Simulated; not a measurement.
# Mn2PbO3, a composed functional: a self-consistent calculation at fixed positions

Program: an electronic-structure code (development build), plane waves with its own PAW datasets. The cell is a known structure type with other elements put in, then strained and with its atoms displaced. It was generated, and needn't be a real material.

## Input

Lengths are in Å, energies in eV and positions fractional. Keys for the starting density, mixing and convergence are left out.

```yaml
crystal:
  lattice:
    - [2.896782, 5.010888, 0.001613]
    - [-2.897828, 5.011492, -0.001449]
    - [0.002059, 6.4e-05, 3.898958]
  atoms:
    - { symbol: Mn, position: [0.352018, 0.335474, 0.505006], spin: 4.5 }
    - { symbol: Mn, position: [0.702971, 0.653586, 0.525744], spin: 4.5 }
    - { symbol: Pb, position: [0.982385, 0.025546, 0.011742] }
    - { symbol: O, position: [0.500641, 0.479336, 0.970889] }
    - { symbol: O, position: [0.488203, 0.001646, 0.018642] }
    - { symbol: O, position: [0.995388, 0.504296, 0.019356] }
kpoints:
  mp_grid: { grid: [2, 2, 3], shift: [0, 0, 0] }
magnetization:
  spin_polarized: true
scf:
  occupations: { method: gaussian, width: 0.0178 }
hamiltonian:
  pseudopotentials: { kind: paw }
  xc:
    exchange: pbe
    correlation: pbe
    exx: { coeff: 0.287, omega: 0.28 }
basis:
  ecutwfc: 420
```

## Result

The hybrid ran on the mesh above. Its free energy and density were then corrected to a 4×4×5 mesh, by adding the change that a PBE run showed between the two meshes.

- Free energy: -21403.1469 eV per cell, -3567.1912 eV per atom (its zero depends on the PAW datasets)
- Valence electrons: 62
- k-points at the start of the run: 8
- Spin: collinear
- Total spin moment of the cell: about 9.5 μB

Electrons near each atom are the smooth valence density's integral over a sphere (radii in Å: Mn 1.40, Pb 1.40, O 0.95). The spheres may overlap, only waves up to 11 Å⁻¹ are summed, and the values aren't ionic charges. The spin moments are the program's own, from other spheres that don't overlap.

| Atom | Electrons | Spin moment, μB |
|---|---|---|
| Mn 1 | 13.45 | 4.42 |
| Mn 2 | 13.43 | 4.49 |
| Pb 3 | 11.70 | -0.11 |
| O 4 | 5.48 | -0.16 |
| O 5 | 5.41 | -0.55 |
| O 6 | 5.48 | -0.14 |

Long-wave Fourier components of the smooth valence density, as its integral over the cell times exp(-iG·r), in electrons:

| h k l | d, Å | Re | Im |
|---|---|---|---|
| 0 1 0 | 5.017 | -8.78 | -2.81 |
| 1 0 0 | 5.016 | -6.16 | 2.92 |
| 1 1 0 | 5.011 | -7.60 | 1.58 |
| 0 0 1 | 3.899 | 1.89 | 1.27 |
| 0 1 -1 | 3.080 | 15.1 | 1.31 |
| 1 0 1 | 3.080 | 11.0 | -2.98 |
| 1 1 1 | 3.077 | 14.2 | -1.42 |
| 0 1 1 | 3.077 | 13.0 | -3.71 |
| 1 1 -1 | 3.077 | 12.5 | -1.91 |
| 1 0 -1 | 3.077 | 13.6 | 1.31 |
| 1 -1 0 | 2.897 | 22.2 | -3.45 |
| 1 2 0 | 2.894 | 22.9 | -5.05 |
| 2 1 0 | 2.894 | 21.9 | -5.80 |
| 0 2 0 | 2.509 | 9.80 | -1.72 |

This state isn't known to be the ground state.
